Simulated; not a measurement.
# NbRu3, PBE: a self-consistent calculation at fixed positions

Program: an electronic-structure code (development build), plane waves with its own PAW datasets. The cell is a known structure type with other elements put in, at an estimated volume. It was generated, and needn't be a real material.

## Input

Lengths are in Å, energies in eV and positions fractional. Keys for the starting density, mixing and convergence are left out.

```yaml
crystal:
  lattice:
    - [0.0, 3.850275, 0.0]
    - [3.850275, 0.0, 0.0]
    - [1.925137, 1.925137, -3.911069]
  atoms:
    - { symbol: Nb, position: [0.0, 0.0, 0.0] }
    - { symbol: Ru, position: [0.75, 0.25, 0.5] }
    - { symbol: Ru, position: [0.25, 0.75, 0.5] }
    - { symbol: Ru, position: [0.5, 0.5, 0.0] }
kpoints:
  mp_grid: { grid: [5, 5, 5], shift: [0.0, 0.0, 0.5] }
magnetization:
  spin_polarized: false
scf:
  occupations: { method: fermi_dirac, width: 0.0276 }
  lower_state_search: "off"
hamiltonian:
  pseudopotentials: { kind: paw }
  xc: pbe
basis:
  ecutwfc: 420
```

## Result

- Free energy: -22188.6363 eV per cell, -5547.1591 eV per atom (its zero depends on the PAW datasets)
- Energy extrapolated to zero smearing: -22188.6323 eV per cell
- Valence electrons: 61
- k-points at the start of the run: 18
- Spin: not polarised

Electrons near each atom are the smooth valence density's integral over a sphere (radii in Å: Nb 1.40, Ru 1.40). The spheres may overlap, only waves up to 11 Å⁻¹ are summed, and the values aren't ionic charges.

| Atom | Electrons |
|---|---|
| Nb 1 | 11.62 |
| Ru 2 | 15.39 |
| Ru 3 | 15.39 |
| Ru 4 | 15.38 |

Long-wave Fourier components of the smooth valence density, as its integral over the cell times exp(-iG·r), in electrons:

| h k l | d, Å | Re | Im |
|---|---|---|---|
| 0 0 1 | 3.911 | -3.10 | 0.00 |
| 0 1 0 | 3.454 | -3.00 | 0.00 |
| 0 1 1 | 3.454 | -3.00 | 0.00 |
| 1 0 0 | 3.454 | -3.00 | 0.00 |
| 1 0 1 | 3.454 | -3.00 | 0.00 |
| 1 1 1 | 2.723 | -2.74 | 0.00 |
| 1 -1 0 | 2.723 | -2.74 | 0.00 |
| 1 1 2 | 2.235 | 24.9 | 0.00 |
| 1 1 0 | 2.235 | 24.9 | 0.00 |
| 1 -1 1 | 2.235 | 24.9 | 0.00 |
| 1 -1 -1 | 2.235 | 24.9 | 0.00 |
| 0 1 2 | 2.159 | -2.28 | 0.00 |
| 1 0 2 | 2.159 | -2.28 | 0.00 |
| 0 1 -1 | 2.159 | -2.28 | 0.00 |

This state isn't known to be the ground state.
